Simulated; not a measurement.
# US, PBE +U with spin-orbit coupling: a self-consistent calculation at fixed positions

Program: an electronic-structure code (development build), plane waves with its own PAW datasets. The cell is a known structure type with other elements put in, at an estimated volume. It was generated, and needn't be a real material.

## Input

Lengths are in Å, energies in eV and positions fractional. Keys for the starting density, mixing and convergence are left out.

```yaml
crystal:
  lattice:
    - [0.0, 2.811109, 2.811109]
    - [2.811109, 0.0, 2.811109]
    - [2.811109, 2.811109, 0.0]
  atoms:
    - { symbol: U, position: [0.0, 0.0, 0.0], spin: 2, spin_axis: [-0.71866, -0.38038, -0.5821] }
    - { symbol: S, position: [0.5, 0.5, 0.5] }
kpoints:
  mp_grid: { grid: [6, 6, 6], shift: [0.0, 0.0, 0.0] }
magnetization:
  noncollinear: true
  spin_orbit: true
scf:
  occupations: { method: fermi_dirac }
hamiltonian:
  pseudopotentials: { kind: paw_fr }
  xc: pbe
  hubbard:
    projectors: all-electron-ortho-atomic
    sites: [{ species: U, l: f, u_eff: 4.21 }]
basis:
  ecutwfc: 420
```

## Result

- Free energy: -15078.7912 eV per cell, -7539.3956 eV per atom (its zero depends on the PAW datasets)
- Energy extrapolated to zero smearing: -15078.7786 eV per cell
- Valence electrons: 20
- k-points at the start of the run: 112
- Spin: spinor wavefunctions
- Total spin moment of the cell: about (-1.0, -0.9, -1.0) μB

Electrons near each atom are the smooth valence density's integral over a sphere (radii in Å: U 1.40, S 1.32). The spheres may overlap, only waves up to 11 Å⁻¹ are summed, and the values aren't ionic charges. The spin moments are the program's own, under a smooth weight round each atom that overlaps its neighbours', so an atom can show some of a neighbour's spin and they needn't add up to the total.

| Atom | Electrons | Spin moment (x, y, z), μB |
|---|---|---|
| U 1 | 10.99 | -0.79, -0.73, -0.78 |
| S 2 | 5.61 | -0.01, -0.01, -0.01 |

Eigenvalues of the Hubbard occupation matrices (spin and orbital together):

- U 1 5f: 0.01 0.01 0.01 0.01 0.01 0.02 0.02 0.02 0.03 0.03 0.03 0.93 0.94 0.95

Long-wave Fourier components of the smooth valence density, as the integral over the cell of the density times exp(-iG·r), in electrons:

| h k l | d, Å | Re | Im |
|---|---|---|---|
| 0 0 1 | 3.246 | 3.29 | 0.00 |
| 0 1 0 | 3.246 | 3.29 | 0.00 |
| 1 0 0 | 3.246 | 3.29 | 0.00 |
| 1 1 1 | 3.246 | 3.29 | 0.00 |
| 0 1 1 | 2.811 | 7.37 | 0.00 |
| 1 0 1 | 2.811 | 7.37 | 0.00 |
| 1 1 0 | 2.811 | 7.37 | 0.00 |
| 1 2 1 | 1.988 | 2.93 | 0.00 |
| 2 1 1 | 1.988 | 2.93 | 0.00 |
| 0 1 -1 | 1.988 | 2.93 | 0.00 |
| 1 0 -1 | 1.988 | 2.93 | 0.00 |
| 1 1 2 | 1.988 | 2.93 | 0.00 |
| 1 -1 0 | 1.988 | 2.93 | 0.00 |
| 0 1 2 | 1.695 | 0.87 | 0.00 |

This state isn't known to be the ground state. An open f shell has many self-consistent states, and a run often ends in a higher one.
